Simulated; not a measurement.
# Na, ωPBEh: a self-consistent calculation at fixed positions

Program: an electronic-structure code (development build), plane waves with its own PAW datasets. The cell is a known structure type with other elements put in, at an estimated volume. It was generated, and needn't be a real material.

## Input

Lengths are in Å, energies in eV and positions fractional. Keys for the starting density, mixing and convergence are left out.

```yaml
crystal:
  lattice:
    - [-2.161458, 2.161458, 2.161458]
    - [2.161458, -2.161458, 2.161458]
    - [2.161458, 2.161458, -2.161458]
  atoms:
    - { symbol: Na, position: [0.0, 0.0, 0.0] }
kpoints:
  mp_grid: { grid: [4, 4, 4], shift: [0, 0, 0] }
magnetization:
  spin_polarized: false
scf:
  occupations: { method: fermi_dirac }
hamiltonian:
  pseudopotentials: { kind: paw }
  xc: wpbeh
basis:
  ecutwfc: 420
```

## Result

The hybrid ran on the mesh above. Its free energy and density were then corrected to a 6×6×6 mesh, by adding the change that a PBE run showed between the two meshes.

- Free energy: -1487.0207 eV per cell, -1487.0207 eV per atom (its zero depends on the PAW datasets)
- Valence electrons: 9
- k-points at the start of the run: 8
- Spin: not polarised

Electrons near each atom are the smooth valence density's integral over a sphere (radii in Å: Na 1.40). The spheres may overlap, only waves up to 11 Å⁻¹ are summed, and the values aren't ionic charges.

| Atom | Electrons |
|---|---|
| Na 1 | 8.20 |

Long-wave Fourier components of the smooth valence density, as its integral over the cell times exp(-iG·r), in electrons:

| h k l | d, Å | Re | Im |
|---|---|---|---|
| 0 0 1 | 3.057 | 6.68 | 0.00 |
| 0 1 0 | 3.057 | 6.68 | 0.00 |
| 0 1 -1 | 3.057 | 6.68 | 0.00 |
| 1 0 0 | 3.057 | 6.68 | 0.00 |
| 1 -1 0 | 3.057 | 6.68 | 0.00 |
| 1 0 -1 | 3.057 | 6.68 | 0.00 |
| 1 1 -1 | 2.162 | 5.65 | 0.00 |
| 1 -1 1 | 2.162 | 5.65 | 0.00 |
| 1 -1 -1 | 2.162 | 5.65 | 0.00 |
| 0 2 -1 | 1.765 | 4.81 | 0.00 |
| 1 0 1 | 1.765 | 4.81 | 0.00 |
| 1 1 0 | 1.765 | 4.81 | 0.00 |
| 0 1 1 | 1.765 | 4.81 | 0.00 |
| 0 1 -2 | 1.765 | 4.81 | 0.00 |

This state isn't known to be the ground state.
